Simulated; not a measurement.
# SnCoS4Cu2, a composed functional: a self-consistent calculation at fixed positions

Program: an electronic-structure code (development build), plane waves with its own PAW datasets. The cell is strained, with displaced atoms. It was generated, and needn't be a real material.

## Input

Lengths are in Å, energies in eV and positions fractional. Keys for the starting density, mixing and convergence are left out.

```yaml
crystal:
  lattice:
    - [-0.010381, 5.406048, 0.013039]
    - [5.563067, -0.010381, 0.078007]
    - [2.698351, 2.684798, -5.376186]
  atoms:
    - { symbol: Sn, position: [0.489033, 0.511106, 0.018128] }
    - { symbol: Co, position: [0.975918, 0.037999, 0.980809] }
    - { symbol: S, position: [0.322548, 0.345848, 0.794164] }
    - { symbol: S, position: [0.595627, 0.082108, 0.323721] }
    - { symbol: S, position: [0.880452, 0.860476, 0.767843] }
    - { symbol: S, position: [0.072996, 0.611519, 0.284181] }
    - { symbol: Cu, position: [0.792842, 0.268469, 0.480397] }
    - { symbol: Cu, position: [0.246285, 0.72579, 0.514921] }
kpoints:
  mp_grid: { grid: [4, 4, 4], shift: [0.0, 0.0, 0.0] }
magnetization:
  spin_polarized: false
scf:
  occupations: { method: cold, width: 0.0735 }
  lower_state_search: "off"
hamiltonian:
  pseudopotentials: { kind: paw }
  xc: { exchange: r2scan, correlation: pbesol }
basis:
  ecutwfc: 500
```

## Result

- Free energy: -28090.9612 eV per cell, -3511.3701 eV per atom (its zero depends on the PAW datasets)
- Energy extrapolated to zero smearing: -28090.9584 eV per cell
- Valence electrons: 93
- k-points at the start of the run: 36
- Spin: not polarised

Electrons near each atom are the smooth valence density's integral over a sphere (radii in Å: Sn 1.40, Co 1.39, S 1.32, Cu 1.40). The spheres may overlap, only waves up to 11 Å⁻¹ are summed, and the values aren't ionic charges.

| Atom | Electrons |
|---|---|
| Sn 1 | 12.24 |
| Co 2 | 16.65 |
| S 3 | 5.53 |
| S 4 | 5.39 |
| S 5 | 5.52 |
| S 6 | 5.62 |
| Cu 7 | 18.85 |
| Cu 8 | 18.65 |

Long-wave Fourier components of the smooth valence density, as its integral over the cell times exp(-iG·r), in electrons:

| h k l | d, Å | Re | Im |
|---|---|---|---|
| 0 0 1 | 5.420 | -9.23 | 0.40 |
| 0 1 0 | 5.006 | -0.12 | -2.46 |
| 0 1 1 | 4.892 | 4.58 | 0.24 |
| 1 0 0 | 4.847 | 10.4 | 0.45 |
| 1 0 1 | 4.828 | 4.03 | 3.88 |
| 1 -1 0 | 3.884 | -9.18 | 10.7 |
| 1 1 1 | 3.869 | -7.92 | 2.22 |
| 1 1 0 | 3.184 | 45.8 | 6.54 |
| 1 -1 1 | 3.182 | 51.7 | 13.8 |
| 1 -1 -1 | 3.133 | 53.0 | -9.66 |
| 1 1 2 | 3.115 | 48.3 | -13.0 |
| 0 1 -1 | 3.070 | 9.44 | -5.14 |
| 1 0 -1 | 3.011 | -2.95 | -1.33 |
| 1 0 2 | 2.997 | 0.04 | 5.76 |

This state isn't known to be the ground state.
